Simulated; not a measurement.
# Ba2ReO6, a composed functional: a self-consistent calculation at fixed positions

Program: an electronic-structure code (development build), plane waves with its own PAW datasets. The cell is a crystal's, with a point defect. It was generated, and needn't be a real material.

## Input

Lengths are in Å, energies in eV and positions fractional. Keys for the starting density, mixing and convergence are left out.

```yaml
crystal:
  lattice:
    - [-0.09877, 4.095334, 4.074255]
    - [3.994071, -0.030257, 4.005742]
    - [4.042064, 4.074813, -0.07825]
  atoms:
    - { symbol: Ba, position: [0.257232, 0.255921, 0.240577] }
    - { symbol: Ba, position: [0.763344, 0.739428, 0.746195] }
    - { symbol: Re, position: [0.006729, 0.017765, 0.007746] }
    - { symbol: O, position: [0.772089, 0.221864, 0.234919] }
    - { symbol: O, position: [0.291975, 0.738237, 0.2423] }
    - { symbol: O, position: [0.255773, 0.767149, 0.761851] }
    - { symbol: O, position: [0.762854, 0.278665, 0.729615] }
    - { symbol: O, position: [0.26071, 0.257041, 0.738887] }
    - { symbol: O, position: [0.802672, 0.769352, 0.175616] }
kpoints:
  mp_grid: { grid: [4, 4, 4], shift: [0.0, 0.5, 0.0] }
magnetization:
  spin_polarized: false
scf:
  occupations: { method: fermi_dirac, width: 0.0346 }
  lower_state_search: "off"
hamiltonian:
  pseudopotentials: { kind: paw }
  xc: { exchange: r2scan, correlation: pbe }
basis:
  ecutwfc: 500
```

## Result

- Free energy: -26220.6325 eV per cell, -2913.4036 eV per atom (its zero depends on the PAW datasets)
- Energy extrapolated to zero smearing: -26220.6148 eV per cell
- Valence electrons: 71
- k-points at the start of the run: 32
- Spin: not polarised

Electrons near each atom are the smooth valence density's integral over a sphere (radii in Å: Ba 1.40, Re 1.40, O 0.95). The spheres may overlap, only waves up to 11 Å⁻¹ are summed, and the values aren't ionic charges.

| Atom | Electrons |
|---|---|
| Ba 1 | 7.36 |
| Ba 2 | 7.37 |
| Re 3 | 14.37 |
| O 4 | 5.78 |
| O 5 | 5.53 |
| O 6 | 5.59 |
| O 7 | 5.55 |
| O 8 | 5.58 |
| O 9 | 5.70 |

Long-wave Fourier components of the smooth valence density, as its integral over the cell times exp(-iG·r), in electrons:

| h k l | d, Å | Re | Im |
|---|---|---|---|
| 1 0 0 | 4.786 | 12.3 | -0.71 |
| 0 0 1 | 4.754 | 13.8 | 0.11 |
| 0 1 0 | 4.679 | 10.8 | -1.10 |
| 1 1 1 | 4.633 | 12.4 | -2.22 |
| 1 0 1 | 4.100 | 9.95 | 0.10 |
| 1 1 0 | 4.077 | 10.2 | -1.08 |
| 0 1 1 | 4.065 | 9.93 | -0.40 |
| 1 0 -1 | 2.932 | 6.70 | 1.70 |
| 1 -1 0 | 2.905 | 5.70 | 1.09 |
| 0 1 -1 | 2.895 | 6.21 | 3.74 |
| 2 1 1 | 2.887 | 5.55 | 1.05 |
| 1 1 2 | 2.869 | 4.75 | 1.17 |
| 1 2 1 | 2.828 | 4.83 | -3.01 |
| 1 -1 -1 | 2.486 | 4.68 | 0.58 |

This state isn't known to be the ground state.
